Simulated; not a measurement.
# Bi6I2O2, r2SCAN: a self-consistent calculation at fixed positions

Program: an electronic-structure code (development build), plane waves with its own PAW datasets. The cell is a known structure type with other elements put in, then strained and with its atoms displaced. It was generated, and needn't be a real material.

## Input

Lengths are in Å, energies in eV and positions fractional. Keys for the starting density, mixing and convergence are left out.

```yaml
crystal:
  lattice:
    - [3.684051, 6.4032, 0.004877]
    - [-3.728366, 6.428785, 0.012817]
    - [-0.007066, 0.009091, 6.619526]
  atoms:
    - { symbol: Bi, position: [0.177786, 0.141763, 0.246799] }
    - { symbol: Bi, position: [0.858321, 0.299185, 0.7541] }
    - { symbol: Bi, position: [0.660095, 0.157669, 0.253233] }
    - { symbol: Bi, position: [0.840252, 0.846458, 0.753578] }
    - { symbol: Bi, position: [0.170227, 0.671423, 0.25755] }
    - { symbol: Bi, position: [0.340206, 0.823589, 0.713155] }
    - { symbol: I, position: [0.662053, 0.675436, 0.270622] }
    - { symbol: I, position: [0.334031, 0.32592, 0.74579] }
    - { symbol: O, position: [0.98721, 0.989099, 0.997603] }
    - { symbol: O, position: [0.008963, 0.978699, 0.471287] }
kpoints:
  mp_grid: { grid: [3, 3, 3], shift: [0.5, 0.5, 0.0] }
magnetization:
  spin_polarized: false
scf:
  occupations: { method: fermi_dirac }
  lower_state_search: "off"
hamiltonian:
  pseudopotentials: { kind: paw }
  xc: r2scan
basis:
  ecutwfc: 500
```

## Result

- Free energy: -90651.5113 eV per cell, -9065.1511 eV per atom (its zero depends on the PAW datasets)
- Energy extrapolated to zero smearing: -90651.3379 eV per cell
- Valence electrons: 136
- k-points at the start of the run: 14
- Spin: not polarised

Electrons near each atom are the smooth valence density's integral over a sphere (radii in Å: Bi 1.40, I 1.40, O 0.95). The spheres may overlap, only waves up to 11 Å⁻¹ are summed, and the values aren't ionic charges.

| Atom | Electrons |
|---|---|
| Bi 1 | 12.60 |
| Bi 2 | 12.58 |
| Bi 3 | 12.58 |
| Bi 4 | 12.59 |
| Bi 5 | 12.58 |
| Bi 6 | 12.60 |
| I 7 | 15.00 |
| I 8 | 15.01 |
| O 9 | 5.47 |
| O 10 | 5.49 |

Long-wave Fourier components of the smooth valence density, as its integral over the cell times exp(-iG·r), in electrons:

| h k l | d, Å | Re | Im |
|---|---|---|---|
| 0 0 1 | 6.620 | -5.18 | -1.12 |
| 0 1 0 | 6.438 | 15.6 | 1.54 |
| 1 1 0 | 6.416 | 10.8 | 2.04 |
| 1 0 0 | 6.399 | 8.71 | -2.04 |
| 0 1 1 | 4.622 | 7.78 | -5.38 |
| 1 1 1 | 4.613 | -5.60 | 3.20 |
| 0 1 -1 | 4.608 | -7.30 | -3.27 |
| 1 0 -1 | 4.602 | -0.93 | 0.01 |
| 1 1 -1 | 4.601 | 4.43 | 2.51 |
| 1 0 1 | 4.600 | 6.56 | 4.42 |
| 1 2 0 | 3.716 | 15.0 | 2.31 |
| 1 -1 0 | 3.706 | 14.9 | 2.27 |
| 2 1 0 | 3.694 | 14.6 | 0.43 |
| 0 0 2 | 3.310 | -63.6 | 1.81 |

This state isn't known to be the ground state.
